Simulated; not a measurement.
# SnLuAu, PBE: a self-consistent calculation at fixed positions

Program: an electronic-structure code (development build), plane waves with its own PAW datasets. The cell is strained, with displaced atoms. It was generated, and needn't be a real material.

## Input

Lengths are in Å, energies in eV and positions fractional. Keys for the starting density, mixing and convergence are left out.

```yaml
crystal:
  lattice:
    - [-0.079034, 3.40441, 3.291957]
    - [3.385153, -0.072205, 3.285128]
    - [3.29173, 3.304159, 0.021217]
  atoms:
    - { symbol: Sn, position: [0.895492, 0.078067, 0.043069] }
    - { symbol: Lu, position: [0.430954, 0.46048, 0.566637] }
    - { symbol: Au, position: [0.200322, 0.106976, 0.394488] }
kpoints:
  mp_grid: { grid: [5, 5, 5], shift: [0.0, 0.0, 0.0] }
magnetization:
  spin_polarized: false
scf:
  occupations: { method: fermi_dirac, width: 0.0399 }
  lower_state_search: "off"
hamiltonian:
  pseudopotentials: { kind: paw }
  xc: pbe
basis:
  ecutwfc: 420
```

## Result

- Free energy: -33907.1389 eV per cell, -11302.3796 eV per atom (its zero depends on the PAW datasets)
- Energy extrapolated to zero smearing: -33907.1380 eV per cell
- Valence electrons: 58
- k-points at the start of the run: 63
- Spin: not polarised

Electrons near each atom are the smooth valence density's integral over a sphere (radii in Å: Sn 1.40, Lu 1.40, Au 1.40). The spheres may overlap, only waves up to 11 Å⁻¹ are summed, and the values aren't ionic charges.

| Atom | Electrons |
|---|---|
| Sn 1 | 12.43 |
| Lu 2 | 22.93 |
| Au 3 | 18.11 |

Long-wave Fourier components of the smooth valence density, as the integral over the cell of the density times exp(-iG·r), in electrons:

| h k l | d, Å | Re | Im |
|---|---|---|---|
| 1 0 0 | 3.934 | -5.50 | -15.6 |
| 0 1 0 | 3.924 | 0.89 | -18.3 |
| 1 1 1 | 3.817 | -13.1 | 7.23 |
| 0 0 1 | 3.784 | -19.2 | -3.30 |
| 1 0 1 | 3.387 | 16.0 | 10.9 |
| 0 1 1 | 3.375 | 11.6 | -9.17 |
| 1 1 0 | 3.278 | 18.2 | 1.01 |
| 1 -1 0 | 2.454 | 25.3 | 3.59 |
| 2 1 1 | 2.366 | 24.0 | 17.9 |
| 1 2 1 | 2.357 | 21.1 | 11.9 |
| 1 0 -1 | 2.346 | 16.4 | 24.3 |
| 0 1 -1 | 2.345 | 15.4 | 16.2 |
| 1 1 2 | 2.332 | 27.4 | -9.57 |
| 2 0 1 | 2.068 | -6.86 | 6.06 |

This state isn't known to be the ground state.
